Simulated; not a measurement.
# BaVP2O8Bi, r2SCAN: a self-consistent calculation at fixed positions

Program: an electronic-structure code (development build), plane waves with its own PAW datasets. The cell is a crystal's, with a point defect. It was generated, and needn't be a real material.

## Input

Lengths are in Å, energies in eV and positions fractional. Keys for the starting density, mixing and convergence are left out.

```yaml
crystal:
  lattice:
    - [4.254026, 2.905148, 0.042908]
    - [4.295436, -2.969597, 0.133315]
    - [0.510714, 0.128363, -8.366955]
  atoms:
    - { symbol: Ba, position: [0.004697, 9.3e-05, 0.006474] }
    - { symbol: V, position: [0.002623, 0.997168, 0.498881] }
    - { symbol: P, position: [0.638281, 0.619011, 0.707808] }
    - { symbol: P, position: [0.372723, 0.372822, 0.282875] }
    - { symbol: O, position: [0.287157, 0.754677, 0.686304] }
    - { symbol: O, position: [0.250176, 0.710054, 0.305271] }
    - { symbol: O, position: [0.709949, 0.238725, 0.316649] }
    - { symbol: O, position: [0.756395, 0.291046, 0.690417] }
    - { symbol: O, position: [0.761931, 0.768994, 0.560086] }
    - { symbol: O, position: [0.236579, 0.243066, 0.444625] }
    - { symbol: O, position: [0.672575, 0.704778, 0.892839] }
    - { symbol: O, position: [0.311985, 0.315728, 0.112007] }
    - { symbol: Bi, position: [0.211599, 0.343469, 0.672366] }
kpoints:
  mp_grid: { grid: [4, 4, 2], shift: [0.0, 0.0, 0.5] }
magnetization:
  spin_polarized: false
scf:
  occupations: { method: fermi_dirac }
  lower_state_search: "off"
hamiltonian:
  pseudopotentials: { kind: paw }
  xc: r2scan
basis:
  ecutwfc: 500
```

## Result

- Free energy: -27363.2158 eV per cell, -2104.8628 eV per atom (its zero depends on the PAW datasets)
- Energy extrapolated to zero smearing: -27363.0734 eV per cell
- Valence electrons: 96
- k-points at the start of the run: 16
- Spin: not polarised

Electrons near each atom are the smooth valence density's integral over a sphere (radii in Å: Ba 1.40, V 1.40, P 1.39, O 0.95, Bi 1.40). The spheres may overlap, only waves up to 11 Å⁻¹ are summed, and the values aren't ionic charges.

| Atom | Electrons |
|---|---|
| Ba 1 | 7.25 |
| V 2 | 12.04 |
| P 3 | 7.66 |
| P 4 | 7.80 |
| O 5 | 5.77 |
| O 6 | 5.76 |
| O 7 | 5.75 |
| O 8 | 5.83 |
| O 9 | 5.75 |
| O 10 | 5.87 |
| O 11 | 5.72 |
| O 12 | 5.85 |
| Bi 13 | 13.00 |

Long-wave Fourier components of the smooth valence density, as its integral over the cell times exp(-iG·r), in electrons:

| h k l | d, Å | Re | Im |
|---|---|---|---|
| 0 0 1 | 8.373 | -22.6 | 11.3 |
| 0 1 0 | 4.876 | 1.15 | -8.93 |
| 1 0 0 | 4.803 | 9.05 | -11.2 |
| 1 1 0 | 4.272 | 7.74 | 3.80 |
| 1 0 1 | 4.256 | -13.3 | 6.43 |
| 0 1 -1 | 4.218 | 2.04 | 9.27 |
| 0 1 1 | 4.209 | -9.87 | -0.70 |
| 0 0 2 | 4.186 | -0.47 | -9.37 |
| 1 0 -1 | 4.082 | -3.32 | 2.05 |
| 1 1 1 | 3.869 | 7.02 | -10.6 |
| 1 1 -1 | 3.744 | -14.6 | 6.77 |
| 1 0 2 | 3.234 | 6.10 | 2.27 |
| 0 1 -2 | 3.180 | 25.0 | -0.27 |
| 0 1 2 | 3.173 | 12.0 | 8.22 |

This state isn't known to be the ground state.
